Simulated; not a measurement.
# ScGaPt2, BLYP: a self-consistent calculation at fixed positions

Program: an electronic-structure code (development build), plane waves with its own PAW datasets. The cell is a known structure type with other elements put in, then strained and with its atoms displaced. It was generated, and needn't be a real material.

## Input

Lengths are in Å, energies in eV and positions fractional. Keys for the starting density, mixing and convergence are left out.

```yaml
crystal:
  lattice:
    - [-0.023057, 3.118843, 3.132624]
    - [3.169797, -0.000485, 3.110052]
    - [3.161128, 3.087601, 0.008185]
  atoms:
    - { symbol: Sc, position: [0.495718, 0.521273, 0.490649] }
    - { symbol: Ga, position: [0.990615, 0.993028, 0.009853] }
    - { symbol: Pt, position: [0.249646, 0.233052, 0.240547] }
    - { symbol: Pt, position: [0.732615, 0.759068, 0.754636] }
kpoints:
  mp_grid: { grid: [5, 5, 5], shift: [0.5, 0.0, 0.0] }
magnetization:
  spin_polarized: false
scf:
  occupations: { method: fermi_dirac }
  lower_state_search: "off"
hamiltonian:
  pseudopotentials: { kind: paw }
  xc: blyp
basis:
  ecutwfc: 420
```

## Result

- Free energy: -31036.0396 eV per cell, -7759.0099 eV per atom (its zero depends on the PAW datasets)
- Energy extrapolated to zero smearing: -31036.0147 eV per cell
- Valence electrons: 60
- k-points at the start of the run: 63
- Spin: not polarised

Electrons near each atom are the smooth valence density's integral over a sphere (radii in Å: Sc 1.40, Ga 1.40, Pt 1.40). The spheres may overlap, only waves up to 11 Å⁻¹ are summed, and the values aren't ionic charges.

| Atom | Electrons |
|---|---|
| Sc 1 | 10.01 |
| Ga 2 | 12.28 |
| Pt 3 | 17.17 |
| Pt 4 | 17.16 |

Long-wave Fourier components of the smooth valence density, as its integral over the cell times exp(-iG·r), in electrons:

| h k l | d, Å | Re | Im |
|---|---|---|---|
| 1 0 0 | 3.646 | 1.22 | 0.32 |
| 0 1 0 | 3.611 | 4.74 | 1.47 |
| 1 1 1 | 3.611 | 0.78 | 0.59 |
| 0 0 1 | 3.598 | 3.73 | -1.03 |
| 0 1 1 | 3.177 | -6.73 | -1.60 |
| 1 1 0 | 3.117 | -6.75 | -1.59 |
| 1 0 1 | 3.103 | -6.67 | -1.06 |
| 1 -1 0 | 2.231 | 27.3 | 1.33 |
| 1 0 -1 | 2.230 | 27.3 | 1.37 |
| 1 2 1 | 2.220 | 26.9 | 1.60 |
| 2 1 1 | 2.210 | 26.9 | 2.92 |
| 1 1 2 | 2.209 | 26.9 | 1.54 |
| 0 1 -1 | 2.188 | 26.6 | 0.06 |
| 1 -1 -1 | 1.918 | 5.02 | 0.15 |

This state isn't known to be the ground state.
